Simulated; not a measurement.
# SrB6, PBEsol: a self-consistent calculation at fixed positions

Program: an electronic-structure code (development build), plane waves with its own PAW datasets. The cell is strained, with displaced atoms. It was generated, and needn't be a real material.

## Input

Lengths are in Å, energies in eV and positions fractional. Keys for the starting density, mixing and convergence are left out.

```yaml
crystal:
  lattice:
    - [4.133312, -0.000448, 0.006448]
    - [-0.000448, 4.122931, 0.001775]
    - [0.006448, 0.001775, 4.129288]
  atoms:
    - { symbol: Sr, position: [0.001394, 0.014239, 0.989219] }
    - { symbol: B, position: [0.521885, 0.485809, 0.215793] }
    - { symbol: B, position: [0.504448, 0.484091, 0.780443] }
    - { symbol: B, position: [0.198498, 0.472509, 0.507012] }
    - { symbol: B, position: [0.813917, 0.503572, 0.496766] }
    - { symbol: B, position: [0.479067, 0.19054, 0.514815] }
    - { symbol: B, position: [0.507743, 0.790084, 0.529416] }
kpoints:
  mp_grid: { grid: [4, 5, 4], shift: [0.5, 0.0, 0.5] }
magnetization:
  spin_polarized: false
scf:
  occupations: { method: fermi_dirac, width: 0.013 }
  lower_state_search: "off"
hamiltonian:
  pseudopotentials: { kind: paw }
  xc: pbesol
basis:
  ecutwfc: 420
```

## Result

- Free energy: -4410.6387 eV per cell, -630.0912 eV per atom (its zero depends on the PAW datasets)
- Energy extrapolated to zero smearing: -4410.6387 eV per cell
- Valence electrons: 28
- k-points at the start of the run: 40
- Spin: not polarised

Electrons near each atom are the smooth valence density's integral over a sphere (radii in Å: Sr 1.40, B 1.15). The spheres may overlap, only waves up to 11 Å⁻¹ are summed, and the values aren't ionic charges.

| Atom | Electrons |
|---|---|
| Sr 1 | 8.09 |
| B 2 | 3.48 |
| B 3 | 3.76 |
| B 4 | 3.71 |
| B 5 | 3.65 |
| B 6 | 3.72 |
| B 7 | 3.61 |

Long-wave Fourier components of the smooth valence density, as its integral over the cell times exp(-iG·r), in electrons:

| h k l | d, Å | Re | Im |
|---|---|---|---|
| 1 0 0 | 4.133 | -0.40 | 0.05 |
| 0 0 1 | 4.129 | -0.98 | 1.08 |
| 0 1 0 | 4.123 | -0.60 | -1.21 |
| 1 0 1 | 2.926 | 5.87 | 0.05 |
| 1 -1 0 | 2.919 | 5.79 | -0.05 |
| 0 1 1 | 2.919 | 5.71 | 0.10 |
| 1 1 0 | 2.919 | 4.89 | -0.57 |
| 1 0 -1 | 2.917 | 5.38 | 0.32 |
| 0 1 -1 | 2.916 | 5.83 | -0.64 |
| 1 1 1 | 2.387 | 5.27 | -0.09 |
| 1 -1 1 | 2.386 | 4.36 | 0.36 |
| 1 -1 -1 | 2.382 | 4.87 | -0.07 |
| 1 1 -1 | 2.380 | 5.37 | -0.37 |
| 2 0 0 | 2.067 | 3.96 | -0.07 |

This state isn't known to be the ground state.
